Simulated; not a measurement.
# Sn2O4, a composed functional: a self-consistent calculation at fixed positions

Program: an electronic-structure code (development build), plane waves with its own PAW datasets. The cell is a known structure type with other elements put in, at an estimated volume. It was generated, and needn't be a real material.

## Input

Lengths are in Å, energies in eV and positions fractional. Keys for the starting density, mixing and convergence are left out.

```yaml
crystal:
  lattice:
    - [0.0, 4.376004, 0.0]
    - [4.376004, 0.0, 0.0]
    - [2.188002, 2.188002, -3.64589]
  atoms:
    - { symbol: Sn, position: [0.0, 0.0, 0.0] }
    - { symbol: Sn, position: [0.75, 0.25, 0.5] }
    - { symbol: O, position: [0.375, 0.339, 0.75] }
    - { symbol: O, position: [0.661, 0.125, 0.25] }
    - { symbol: O, position: [0.875, 0.911, 0.75] }
    - { symbol: O, position: [0.089, 0.625, 0.25] }
kpoints:
  mp_grid: { grid: [3, 3, 3], shift: [0, 0, 0] }
magnetization:
  spin_polarized: false
scf:
  occupations: { method: fermi_dirac }
hamiltonian:
  pseudopotentials: { kind: paw }
  xc:
    exchange: pbe
    correlation: pbe
    exx: { coeff: 0.194, omega: 0.143 }
basis:
  ecutwfc: 420
```

## Result

The hybrid ran on the mesh above. Its free energy and density were then corrected to a 5×5×5 mesh, by adding the change that a PBE run showed between the two meshes.

- Free energy: -14310.4689 eV per cell, -2385.0782 eV per atom (its zero depends on the PAW datasets)
- Valence electrons: 52
- k-points at the start of the run: 6
- Spin: not polarised

Electrons near each atom are the smooth valence density's integral over a sphere (radii in Å: Sn 1.40, O 0.95). The spheres may overlap, only waves up to 11 Å⁻¹ are summed, and the values aren't ionic charges.

| Atom | Electrons |
|---|---|
| Sn 1 | 15.48 |
| Sn 2 | 15.48 |
| O 3 | 6.18 |
| O 4 | 6.18 |
| O 5 | 6.18 |
| O 6 | 6.18 |

Long-wave Fourier components of the smooth valence density, as its integral over the cell times exp(-iG·r), in electrons:

| h k l | d, Å | Re | Im |
|---|---|---|---|
| 0 1 0 | 3.752 | 11.0 | -11.0 |
| 0 1 1 | 3.752 | 11.0 | 11.0 |
| 1 0 0 | 3.752 | 11.0 | 11.0 |
| 1 0 1 | 3.752 | 11.0 | -11.0 |
| 1 1 0 | 2.359 | 13.1 | 15.0 |
| 1 1 2 | 2.359 | 13.1 | -15.0 |
| 1 -1 1 | 2.359 | 13.1 | 15.0 |
| 1 -1 -1 | 2.359 | 13.1 | -15.0 |
| 0 2 1 | 2.188 | -1.22 | 0.00 |
| 2 0 1 | 2.188 | -1.22 | 0.00 |
| 0 1 2 | 2.125 | 4.64 | -4.64 |
| 0 1 -1 | 2.125 | 4.64 | 4.64 |
| 1 0 2 | 2.125 | 4.64 | 4.64 |
| 1 0 -1 | 2.125 | 4.64 | -4.64 |

This state isn't known to be the ground state.
